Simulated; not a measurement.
# Al4Sr, PBE: a self-consistent calculation at fixed positions

Program: an electronic-structure code (development build), plane waves with its own PAW datasets. The cell is a crystal's, with a point defect. It was generated, and needn't be a real material.

## Input

Lengths are in Å, energies in eV and positions fractional. Keys for the starting density, mixing and convergence are left out.

```yaml
crystal:
  lattice:
    - [0.0178, 4.458638, 0.011892]
    - [4.507939, 0.0178, 0.053444]
    - [2.196162, 2.223375, -5.573051]
  atoms:
    - { symbol: Al, position: [0.760265, 0.236294, 0.513271] }
    - { symbol: Sr, position: [0.242428, 0.757723, 0.504994] }
    - { symbol: Al, position: [0.389015, 0.422147, 0.204821] }
    - { symbol: Al, position: [0.607673, 0.604793, 0.780178] }
    - { symbol: Al, position: [0.99595, 0.003375, 0.983877] }
kpoints:
  mp_grid: { grid: [4, 4, 3], shift: [0.5, 0.0, 0.5] }
magnetization:
  spin_polarized: false
scf:
  occupations: { method: fermi_dirac }
  lower_state_search: "off"
hamiltonian:
  pseudopotentials: { kind: paw }
  xc: pbe
basis:
  ecutwfc: 420
```

## Result

- Free energy: -5691.7317 eV per cell, -1138.3463 eV per atom (its zero depends on the PAW datasets)
- Energy extrapolated to zero smearing: -5691.6899 eV per cell
- Valence electrons: 22
- k-points at the start of the run: 24
- Spin: not polarised

Electrons near each atom are the smooth valence density's integral over a sphere (radii in Å: Al 1.40, Sr 1.40). The spheres may overlap, only waves up to 11 Å⁻¹ are summed, and the values aren't ionic charges.

| Atom | Electrons |
|---|---|
| Al 1 | 2.02 |
| Sr 2 | 8.35 |
| Al 3 | 2.10 |
| Al 4 | 2.21 |
| Al 5 | 1.64 |

Long-wave Fourier components of the smooth valence density, as its integral over the cell times exp(-iG·r), in electrons:

| h k l | d, Å | Re | Im |
|---|---|---|---|
| 0 0 1 | 5.604 | -6.85 | 0.65 |
| 0 1 0 | 4.216 | -0.54 | 5.29 |
| 1 0 0 | 4.150 | -0.37 | -5.05 |
| 0 1 1 | 4.148 | -1.17 | -4.88 |
| 1 0 1 | 4.136 | -1.13 | 5.09 |
| 1 1 1 | 3.182 | -3.66 | 0.23 |
| 1 -1 0 | 3.157 | -3.64 | -0.21 |
| 0 1 -1 | 2.910 | 0.48 | -4.12 |
| 1 0 -1 | 2.871 | 0.34 | 3.96 |
| 1 0 2 | 2.856 | 0.66 | -3.90 |
| 0 1 2 | 2.844 | 1.11 | 3.99 |
| 0 0 2 | 2.802 | 4.44 | -0.34 |
| 1 1 0 | 2.792 | 4.94 | -0.03 |
| 1 -1 1 | 2.766 | 4.85 | 0.27 |

This state isn't known to be the ground state.
